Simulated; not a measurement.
# Nd2Si6Cr2, r2SCAN: a self-consistent calculation at fixed positions

Program: an electronic-structure code (development build), plane waves with its own PAW datasets. The cell is a known structure type with other elements put in, at an estimated volume. It was generated, and needn't be a real material.

## Input

Lengths are in Å, energies in eV and positions fractional. Keys for the starting density, mixing and convergence are left out.

```yaml
crystal:
  lattice:
    - [6.019917, 0.0, 0.0]
    - [-3.009958, 5.213403, 0.0]
    - [0.0, 0.0, 5.592477]
  atoms:
    - { symbol: Nd, position: [0.3333, 0.6667, 0.75] }
    - { symbol: Nd, position: [0.6666, 0.3333, 0.25] }
    - { symbol: Si, position: [0.19322, 0.3864, 0.25] }
    - { symbol: Si, position: [0.80682, 0.19322, 0.75] }
    - { symbol: Si, position: [0.6136, 0.80682, 0.25] }
    - { symbol: Si, position: [0.80678, 0.6136, 0.75] }
    - { symbol: Si, position: [0.19318, 0.80678, 0.25] }
    - { symbol: Si, position: [0.3864, 0.19318, 0.75] }
    - { symbol: Cr, position: [0.0, 0.0, 0.0] }
    - { symbol: Cr, position: [0.0, 0.0, 0.5] }
kpoints:
  mp_grid: { grid: [4, 4, 3], shift: [0.0, 0.0, 0.0] }
magnetization:
  spin_polarized: false
scf:
  occupations: { method: fermi_dirac }
  lower_state_search: standard
hamiltonian:
  pseudopotentials: { kind: paw }
  xc: r2scan
basis:
  ecutwfc: 500
```

## Result

- Free energy: -25289.1336 eV per cell, -2528.9134 eV per atom (its zero depends on the PAW datasets)
- Energy extrapolated to zero smearing: -25288.7507 eV per cell
- Valence electrons: 80
- k-points at the start of the run: 20
- Spin: not polarised

Electrons near each atom are the smooth valence density's integral over a sphere (radii in Å: Nd 1.40, Si 1.40, Cr 1.40). The spheres may overlap, only waves up to 11 Å⁻¹ are summed, and the values aren't ionic charges.

| Atom | Electrons |
|---|---|
| Nd 1 | 11.59 |
| Nd 2 | 11.59 |
| Si 3 | 3.47 |
| Si 4 | 3.48 |
| Si 5 | 3.48 |
| Si 6 | 3.47 |
| Si 7 | 3.48 |
| Si 8 | 3.48 |
| Cr 9 | 13.68 |
| Cr 10 | 13.68 |

Long-wave Fourier components of the smooth valence density, as its integral over the cell times exp(-iG·r), in electrons:

| h k l | d, Å | Re | Im |
|---|---|---|---|
| 0 1 0 | 5.213 | 13.4 | 0.00 |
| 1 0 0 | 5.213 | 13.4 | 0.00 |
| 1 -1 0 | 5.213 | 13.4 | 0.00 |
| 0 1 1 | 3.813 | -10.2 | 0.00 |
| 0 1 -1 | 3.813 | 10.2 | 0.00 |
| 1 0 1 | 3.813 | 10.2 | 0.00 |
| 1 0 -1 | 3.813 | -10.2 | 0.00 |
| 1 -1 1 | 3.813 | -10.2 | 0.00 |
| 1 -1 -1 | 3.813 | 10.2 | 0.00 |
| 1 1 0 | 3.010 | 30.2 | 0.00 |
| 1 -2 0 | 3.010 | 30.2 | 0.00 |
| 2 -1 0 | 3.010 | 30.2 | 0.01 |
| 0 0 2 | 2.796 | 1.01 | 0.00 |
| 0 2 0 | 2.607 | 9.90 | 0.00 |

This state isn't known to be the ground state.
